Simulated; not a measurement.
# Li4Tl4As6, a composed functional: a self-consistent calculation at fixed positions

Program: an electronic-structure code (development build), plane waves with its own PAW datasets. The cell is a known structure type with other elements put in, at an estimated volume, with no exact symmetry. It was generated, and needn't be a real material.

## Input

Lengths are in Å, energies in eV and positions fractional. Keys for the starting density, mixing and convergence are left out.

```yaml
crystal:
  lattice:
    - [0.02420376, 3.99691662, 0.00799182]
    - [7.56830902, -1.95256812, 0.04889873]
    - [-1.01714996, 1.97459158, -9.12914963]
  atoms:
    - { symbol: Li, position: [0.330295, 0.898587, 0.293981] }
    - { symbol: Li, position: [0.63844, 0.12322, 0.641966] }
    - { symbol: Li, position: [0.40284, 0.745423, 0.919602] }
    - { symbol: Li, position: [0.608167, 0.313522, 0.024502] }
    - { symbol: Tl, position: [0.043179, 0.708613, 0.683559] }
    - { symbol: Tl, position: [0.927825, 0.257092, 0.327353] }
    - { symbol: Tl, position: [0.433125, 0.492959, 0.674812] }
    - { symbol: Tl, position: [0.653123, 0.540854, 0.356418] }
    - { symbol: As, position: [0.104298, 0.042983, 0.885975] }
    - { symbol: As, position: [0.915427, 0.978155, 0.150584] }
    - { symbol: As, position: [0.225755, 0.521977, 0.200937] }
    - { symbol: As, position: [0.876862, 0.455096, 0.803797] }
    - { symbol: As, position: [0.376971, 0.24171, 0.458279] }
    - { symbol: As, position: [0.616645, 0.784885, 0.54173] }
kpoints:
  mp_grid: { grid: [5, 3, 2], shift: [0.5, 0.5, 0.0] }
magnetization:
  spin_polarized: false
scf:
  occupations: { method: fermi_dirac }
  lower_state_search: "off"
hamiltonian:
  pseudopotentials: { kind: paw }
  xc:
    exchange: { pbe: { weight: 1.0, kappa: 0.525, mu: 0.2158 } }
    correlation: lda
basis:
  ecutwfc: 420
```

## Result

- Free energy: -76206.0121 eV per cell, -5443.2866 eV per atom (its zero depends on the PAW datasets)
- Energy extrapolated to zero smearing: -76205.9499 eV per cell
- Valence electrons: 154
- k-points at the start of the run: 16
- Spin: not polarised

Electrons near each atom are the smooth valence density's integral over a sphere (radii in Å: Li 1.40, Tl 1.40, As 1.40). The spheres may overlap, only waves up to 11 Å⁻¹ are summed, and the values aren't ionic charges.

| Atom | Electrons |
|---|---|
| Li 1 | 2.71 |
| Li 2 | 2.61 |
| Li 3 | 2.48 |
| Li 4 | 2.58 |
| Tl 5 | 11.97 |
| Tl 6 | 11.98 |
| Tl 7 | 12.06 |
| Tl 8 | 11.91 |
| As 9 | 13.94 |
| As 10 | 14.15 |
| As 11 | 14.47 |
| As 12 | 14.74 |
| As 13 | 14.74 |
| As 14 | 14.57 |

Long-wave Fourier components of the smooth valence density, as its integral over the cell times exp(-iG·r), in electrons:

| h k l | d, Å | Re | Im |
|---|---|---|---|
| 0 0 1 | 9.126 | -19.9 | -0.35 |
| 0 1 0 | 7.526 | -19.3 | -2.13 |
| 0 1 -1 | 6.178 | 29.0 | 3.10 |
| 0 1 1 | 5.495 | 2.89 | -7.03 |
| 0 0 2 | 4.563 | -19.4 | 3.63 |
| 0 1 -2 | 4.125 | -0.85 | -1.23 |
| 1 0 0 | 3.816 | 9.83 | -0.05 |
| 1 -1 1 | 3.789 | 14.7 | -6.54 |
| 1 0 1 | 3.763 | 28.3 | -5.14 |
| 0 2 0 | 3.763 | 17.2 | -1.65 |
| 1 -1 0 | 3.749 | 21.4 | 3.88 |
| 0 1 2 | 3.711 | 49.3 | -3.82 |
| 0 2 -1 | 3.635 | 35.9 | 3.10 |
| 0 2 1 | 3.342 | 35.0 | -1.96 |

This state isn't known to be the ground state.
